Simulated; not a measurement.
# AuPbTb, PBE +U: a self-consistent calculation at fixed positions

Program: an electronic-structure code (development build), plane waves with its own PAW datasets. The cell is strained, with displaced atoms. It was generated, and needn't be a real material.

## Input

Lengths are in Å, energies in eV and positions fractional. Keys for the starting density, mixing and convergence are left out.

```yaml
crystal:
  lattice:
    - [0.07808, 3.296227, 3.271563]
    - [3.328894, -0.072951, 3.422594]
    - [3.231007, 3.349372, 0.024935]
  atoms:
    - { symbol: Au, position: [0.255601, 0.21236, 0.2524], spin: 0.0 }
    - { symbol: Pb, position: [0.047141, 0.034164, 0.898901], spin: 0.0 }
    - { symbol: Tb, position: [0.533807, 0.495729, 0.477225], spin: 6.0 }
kpoints:
  mp_grid: { grid: [5, 5, 5], shift: [0.5, 0.5, 0.5] }
magnetization:
  spin_polarized: true
scf:
  occupations: { method: fermi_dirac }
hamiltonian:
  pseudopotentials: { kind: paw }
  xc: pbe
  hubbard:
    projectors: all-electron-ortho-atomic
    sites: [{ species: Tb, l: f, u_eff: 6.46 }]
basis:
  ecutwfc: 420
```

## Result

- Free energy: -34999.8371 eV per cell, -11666.6124 eV per atom (its zero depends on the PAW datasets)
- Energy extrapolated to zero smearing: -34999.8310 eV per cell
- Valence electrons: 52
- k-points at the start of the run: 63
- Spin: collinear
- Total spin moment of the cell: about 6.0 μB

Electrons near each atom are the smooth valence density's integral over a sphere (radii in Å: Au 1.40, Pb 1.40, Tb 1.40). The spheres may overlap, only waves up to 11 Å⁻¹ are summed, and the values aren't ionic charges. The spin moments are the program's own, from other spheres that don't overlap.

| Atom | Electrons | Spin moment, μB |
|---|---|---|
| Au 1 | 18.20 | -0.03 |
| Pb 2 | 12.34 | -0.01 |
| Tb 3 | 16.82 | 6.01 |

Eigenvalues of the Hubbard occupation matrices (spin up; spin down):

- Tb 3 4f: 1.00 1.00 1.00 1.00 1.00 1.00 1.00; 0.00 0.00 0.00 0.01 0.01 0.01 1.00

Long-wave Fourier components of the smooth valence density, as its integral over the cell times exp(-iG·r), in electrons:

| h k l | d, Å | Re | Im |
|---|---|---|---|
| 0 1 0 | 3.946 | -1.09 | -16.2 |
| 1 1 1 | 3.835 | -6.84 | 15.5 |
| 0 0 1 | 3.791 | -6.02 | -10.3 |
| 1 0 0 | 3.713 | -4.71 | -13.6 |
| 1 0 1 | 3.357 | 7.50 | 2.52 |
| 1 1 0 | 3.329 | 6.94 | -8.88 |
| 0 1 1 | 3.237 | 7.15 | 2.63 |
| 0 1 -1 | 2.410 | 22.0 | -3.04 |
| 1 2 1 | 2.385 | 23.2 | 3.09 |
| 1 -1 0 | 2.336 | 22.7 | -4.95 |
| 1 1 2 | 2.325 | 21.6 | 6.11 |
| 2 1 1 | 2.321 | 22.8 | -1.87 |
| 1 0 -1 | 2.261 | 19.8 | -7.33 |
| 1 2 0 | 2.057 | -7.63 | 4.87 |

This state isn't known to be the ground state. An open f shell has many self-consistent states, and a run often ends in a higher one.
